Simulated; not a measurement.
# S6Ag2Cl2Bi4, PBE: a self-consistent calculation at fixed positions

Program: an electronic-structure code (development build), plane waves with its own PAW datasets. The cell is disordered. It was generated, and needn't be a real material.

## Input

Lengths are in Å, energies in eV and positions fractional. Keys for the starting density, mixing and convergence are left out.

```yaml
crystal:
  lattice:
    - [7.468352, 1.252562, -0.268588]
    - [-0.47199, 7.92071, 0.231953]
    - [-0.12856, 0.41087, 6.210474]
  atoms:
    - { symbol: S, position: [0.764873, 0.921918, 0.770062] }
    - { symbol: S, position: [0.677135, 0.508857, 0.830461] }
    - { symbol: Ag, position: [0.874207, 0.066802, 0.158626] }
    - { symbol: Ag, position: [0.962834, 0.643647, 0.195816] }
    - { symbol: S, position: [0.225688, 0.176112, 0.118298] }
    - { symbol: S, position: [0.937876, 0.634328, 0.6784] }
    - { symbol: S, position: [0.828059, 0.368233, 0.492535] }
    - { symbol: S, position: [0.167068, 0.259722, 0.518652] }
    - { symbol: Cl, position: [0.066231, 0.925868, 0.564746] }
    - { symbol: Cl, position: [0.493117, 0.257044, 0.889767] }
    - { symbol: Bi, position: [0.415543, 0.553337, 0.159486] }
    - { symbol: Bi, position: [0.309462, 0.574965, 0.640894] }
    - { symbol: Bi, position: [0.536692, 0.155358, 0.43818] }
    - { symbol: Bi, position: [0.385589, 0.918638, 0.849235] }
kpoints:
  mp_grid: { grid: [3, 3, 3], shift: [0.5, 0.5, 0.5] }
magnetization:
  spin_polarized: false
scf:
  occupations: { method: fermi_dirac }
  lower_state_search: "off"
hamiltonian:
  pseudopotentials: { kind: paw }
  xc: pbe
basis:
  ecutwfc: 420
```

## Result

- Free energy: -72332.7094 eV per cell, -5166.6221 eV per atom (its zero depends on the PAW datasets)
- Energy extrapolated to zero smearing: -72332.5669 eV per cell
- Valence electrons: 148
- k-points at the start of the run: 14
- Spin: not polarised

Electrons near each atom are the smooth valence density's integral over a sphere (radii in Å: S 1.32, Ag 1.40, Cl 1.28, Bi 1.40). The spheres may overlap, only waves up to 11 Å⁻¹ are summed, and the values aren't ionic charges.

| Atom | Electrons |
|---|---|
| S 1 | 5.04 |
| S 2 | 5.07 |
| Ag 3 | 17.78 |
| Ag 4 | 17.74 |
| S 5 | 5.04 |
| S 6 | 5.05 |
| S 7 | 5.01 |
| S 8 | 5.02 |
| Cl 9 | 6.16 |
| Cl 10 | 6.21 |
| Bi 11 | 12.72 |
| Bi 12 | 12.68 |
| Bi 13 | 12.63 |
| Bi 14 | 12.66 |

Long-wave Fourier components of the smooth valence density, as its integral over the cell times exp(-iG·r), in electrons:

| h k l | d, Å | Re | Im |
|---|---|---|---|
| 0 1 0 | 7.853 | -0.47 | 1.90 |
| 1 0 0 | 7.524 | -1.04 | -4.05 |
| 0 0 1 | 6.187 | 3.35 | -9.07 |
| 1 1 0 | 5.759 | 10.1 | 25.5 |
| 1 -1 0 | 5.156 | -3.62 | -3.48 |
| 0 1 1 | 5.119 | -2.87 | 10.8 |
| 1 0 -1 | 4.914 | -13.9 | 25.9 |
| 1 0 1 | 4.654 | 11.8 | -16.5 |
| 0 1 -1 | 4.636 | 11.9 | 6.45 |
| 1 1 1 | 4.285 | 18.0 | -11.1 |
| 1 -1 -1 | 4.182 | 5.54 | 12.3 |
| 1 1 -1 | 4.150 | -11.7 | -2.20 |
| 0 2 0 | 3.927 | 18.8 | -35.9 |
| 1 -1 1 | 3.772 | 10.6 | -3.35 |

This state isn't known to be the ground state.
